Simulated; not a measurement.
# O6NiMoSr2, r2SCAN: a self-consistent calculation at fixed positions

Program: an electronic-structure code (development build), plane waves with its own PAW datasets. The cell is a known structure type with other elements put in, at an estimated volume. It was generated, and needn't be a real material.

## Input

Lengths are in Å, energies in eV and positions fractional. Keys for the starting density, mixing and convergence are left out.

```yaml
crystal:
  lattice:
    - [0.0, 5.643158, 0.0]
    - [5.643158, 0.0, 0.0]
    - [2.821579, 2.821579, -4.033016]
  atoms:
    - { symbol: O, position: [0.2282, 0.2897, 0.0] }
    - { symbol: O, position: [0.2897, 0.7718, 0.0] }
    - { symbol: O, position: [0.7718, 0.7103, 0.0] }
    - { symbol: O, position: [0.7103, 0.2282, 0.0] }
    - { symbol: Ni, position: [0.0, 0.0, 0.0] }
    - { symbol: Mo, position: [0.5, 0.5, 0.0] }
    - { symbol: Sr, position: [0.75, 0.25, 0.5] }
    - { symbol: Sr, position: [0.25, 0.75, 0.5] }
    - { symbol: O, position: [0.2575, 0.2575, 0.485] }
    - { symbol: O, position: [0.7425, 0.7425, 0.515] }
kpoints:
  mp_grid: { grid: [4, 4, 5], shift: [0.5, 0.5, 0.5] }
magnetization:
  spin_polarized: false
scf:
  occupations: { method: fermi_dirac, width: 0.0341 }
  lower_state_search: "off"
hamiltonian:
  pseudopotentials: { kind: paw }
  xc: r2scan
basis:
  ecutwfc: 500
```

## Result

- Free energy: -21342.6319 eV per cell, -2134.2632 eV per atom (its zero depends on the PAW datasets)
- Energy extrapolated to zero smearing: -21342.6223 eV per cell
- Valence electrons: 88
- k-points at the start of the run: 40
- Spin: not polarised

Electrons near each atom are the smooth valence density's integral over a sphere (radii in Å: O 0.95, Ni 1.38, Mo 1.40, Sr 1.40). The spheres may overlap, only waves up to 11 Å⁻¹ are summed, and the values aren't ionic charges.

| Atom | Electrons |
|---|---|
| O 1 | 5.72 |
| O 2 | 5.72 |
| O 3 | 5.72 |
| O 4 | 5.72 |
| Ni 5 | 17.58 |
| Mo 6 | 13.45 |
| Sr 7 | 7.98 |
| Sr 8 | 7.98 |
| O 9 | 5.72 |
| O 10 | 5.72 |

Long-wave Fourier components of the smooth valence density, as its integral over the cell times exp(-iG·r), in electrons:

| h k l | d, Å | Re | Im |
|---|---|---|---|
| 0 1 0 | 4.624 | 3.65 | 0.00 |
| 0 1 1 | 4.624 | 3.65 | 0.00 |
| 1 0 0 | 4.624 | 3.65 | 0.00 |
| 1 0 1 | 4.624 | 3.65 | 0.00 |
| 0 0 1 | 4.033 | 22.7 | 0.00 |
| 1 1 1 | 3.990 | 21.9 | 0.00 |
| 1 -1 0 | 3.990 | 21.9 | 0.00 |
| 1 1 0 | 2.837 | 19.5 | 0.00 |
| 1 1 2 | 2.837 | 19.5 | 0.00 |
| 1 -1 1 | 2.837 | 19.5 | 0.00 |
| 1 -1 -1 | 2.837 | 19.5 | 0.00 |
| 0 2 1 | 2.822 | 21.4 | 0.00 |
| 2 0 1 | 2.822 | 21.4 | 0.00 |
| 0 1 2 | 2.427 | 6.49 | 0.00 |

This state isn't known to be the ground state.
